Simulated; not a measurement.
# Nb2C4, r2SCAN +U: a self-consistent calculation at fixed positions

Program: an electronic-structure code (development build), plane waves with its own PAW datasets. The cell is a known structure type with other elements put in, at an estimated volume. It was generated, and needn't be a real material.

## Input

Lengths are in Å, energies in eV and positions fractional. Keys for the starting density, mixing and convergence are left out.

```yaml
crystal:
  lattice:
    - [0.0, 3.204845, 3.204845]
    - [3.204845, 0.0, 3.204845]
    - [3.204845, 3.204845, 0.0]
  atoms:
    - { symbol: Nb, position: [0.0, 0.0, 0.0] }
    - { symbol: Nb, position: [0.25, 0.25, 0.25] }
    - { symbol: C, position: [0.625, 0.625, 0.625] }
    - { symbol: C, position: [0.125, 0.625, 0.625] }
    - { symbol: C, position: [0.625, 0.625, 0.125] }
    - { symbol: C, position: [0.625, 0.125, 0.625] }
kpoints:
  mp_grid: { grid: [5, 5, 5], shift: [0.0, 0.0, 0.0] }
magnetization:
  spin_polarized: false
scf:
  occupations: { method: fermi_dirac, width: 0.1496 }
  lower_state_search: "off"
hamiltonian:
  pseudopotentials: { kind: paw }
  xc: r2scan
  hubbard:
    projectors: all-electron-ortho-atomic
    sites: [{ species: Nb, l: d, u: 2.16, j: 0.54 }]
basis:
  ecutwfc: 500
```

## Result

- Free energy: -10116.6002 eV per cell, -1686.1000 eV per atom (its zero depends on the PAW datasets)
- Energy extrapolated to zero smearing: -10116.4749 eV per cell
- Valence electrons: 42
- k-points at the start of the run: 10
- Spin: not polarised

Electrons near each atom are the smooth valence density's integral over a sphere (radii in Å: Nb 1.40, C 1.06). The spheres may overlap, only waves up to 11 Å⁻¹ are summed, and the values aren't ionic charges.

| Atom | Electrons |
|---|---|
| Nb 1 | 11.34 |
| Nb 2 | 11.34 |
| C 3 | 3.37 |
| C 4 | 3.37 |
| C 5 | 3.37 |
| C 6 | 3.37 |

Eigenvalues of the Hubbard occupation matrices (for one spin):

- Nb 1 4d: 0.25 0.25 0.48 0.48 0.48
- Nb 2 4d: 0.25 0.25 0.48 0.48 0.48

Long-wave Fourier components of the smooth valence density, as its integral over the cell times exp(-iG·r), in electrons:

| h k l | d, Å | Re | Im |
|---|---|---|---|
| 0 0 1 | 3.701 | 4.40 | -4.40 |
| 0 1 0 | 3.701 | 4.40 | -4.40 |
| 1 0 0 | 3.701 | 4.40 | -4.40 |
| 1 1 1 | 3.701 | 4.40 | 4.40 |
| 1 2 1 | 2.266 | 9.08 | 0.00 |
| 2 1 1 | 2.266 | 9.08 | 0.00 |
| 0 1 -1 | 2.266 | 9.08 | 0.00 |
| 1 0 -1 | 2.266 | 9.08 | 0.00 |
| 1 1 2 | 2.266 | 9.08 | 0.00 |
| 1 -1 0 | 2.266 | 9.08 | 0.00 |
| 1 1 -1 | 1.933 | 4.89 | -4.89 |
| 1 2 0 | 1.933 | 4.89 | 4.89 |
| 2 1 0 | 1.933 | 4.89 | 4.89 |
| 2 2 1 | 1.933 | 4.89 | -4.89 |

This state isn't known to be the ground state.
